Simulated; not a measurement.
# S6P2Hg2, PBE: a self-consistent calculation at fixed positions

Program: an electronic-structure code (development build), plane waves with its own PAW datasets. The cell is strained, with displaced atoms. It was generated, and needn't be a real material.

## Input

Lengths are in Å, energies in eV and positions fractional. Keys for the starting density, mixing and convergence are left out.

```yaml
crystal:
  lattice:
    - [6.230061, -0.090068, -0.008829]
    - [-3.118292, 5.647944, 0.150006]
    - [-1.901424, -1.802859, 6.268733]
  atoms:
    - { symbol: S, position: [0.050467, 0.333427, 0.173257] }
    - { symbol: S, position: [0.915529, 0.65996, 0.823496] }
    - { symbol: S, position: [0.268479, 0.236452, 0.722573] }
    - { symbol: S, position: [0.714298, 0.767688, 0.257215] }
    - { symbol: S, position: [0.45893, 0.117642, 0.277951] }
    - { symbol: S, position: [0.502392, 0.861608, 0.725169] }
    - { symbol: P, position: [0.451278, 0.455187, 0.345236] }
    - { symbol: P, position: [0.557259, 0.560182, 0.666358] }
    - { symbol: Hg, position: [0.847321, 0.234904, 0.629654] }
    - { symbol: Hg, position: [0.122079, 0.734423, 0.338003] }
kpoints:
  mp_grid: { grid: [4, 4, 3], shift: [0.0, 0.5, 0.0] }
magnetization:
  spin_polarized: false
scf:
  occupations: { method: fermi_dirac, width: 0.0341 }
  lower_state_search: "off"
hamiltonian:
  pseudopotentials: { kind: paw }
  xc: pbe
basis:
  ecutwfc: 420
```

## Result

- Free energy: -34551.2483 eV per cell, -3455.1248 eV per atom (its zero depends on the PAW datasets)
- Energy extrapolated to zero smearing: -34551.2483 eV per cell
- Valence electrons: 86
- k-points at the start of the run: 24
- Spin: not polarised

Electrons near each atom are the smooth valence density's integral over a sphere (radii in Å: S 1.32, P 1.39, Hg 1.40). The spheres may overlap, only waves up to 11 Å⁻¹ are summed, and the values aren't ionic charges.

| Atom | Electrons |
|---|---|
| S 1 | 5.32 |
| S 2 | 5.51 |
| S 3 | 5.33 |
| S 4 | 5.30 |
| S 5 | 5.32 |
| S 6 | 5.31 |
| P 7 | 5.20 |
| P 8 | 5.60 |
| Hg 9 | 18.54 |
| Hg 10 | 18.59 |

Long-wave Fourier components of the smooth valence density, as the integral over the cell of the density times exp(-iG·r), in electrons:

| h k l | d, Å | Re | Im |
|---|---|---|---|
| 0 0 1 | 6.311 | -23.7 | -2.00 |
| 1 -1 0 | 5.430 | -16.4 | 0.38 |
| 0 1 0 | 5.418 | -4.19 | 0.62 |
| 1 0 0 | 5.041 | 13.0 | 1.95 |
| 1 0 -1 | 4.902 | 12.7 | 1.11 |
| 0 1 -1 | 4.755 | -19.8 | 1.17 |
| 1 -1 -1 | 4.424 | 24.1 | -3.46 |
| 1 -1 1 | 3.865 | -2.07 | 0.41 |
| 0 1 1 | 3.674 | 17.5 | 4.18 |
| 1 0 1 | 3.384 | -19.2 | -4.66 |
| 1 0 -2 | 3.260 | -17.3 | 2.94 |
| 1 -2 0 | 3.217 | -22.1 | 1.24 |
| 1 1 -1 | 3.159 | -29.7 | -2.61 |
| 0 0 2 | 3.156 | -21.9 | -1.87 |

This state isn't known to be the ground state.
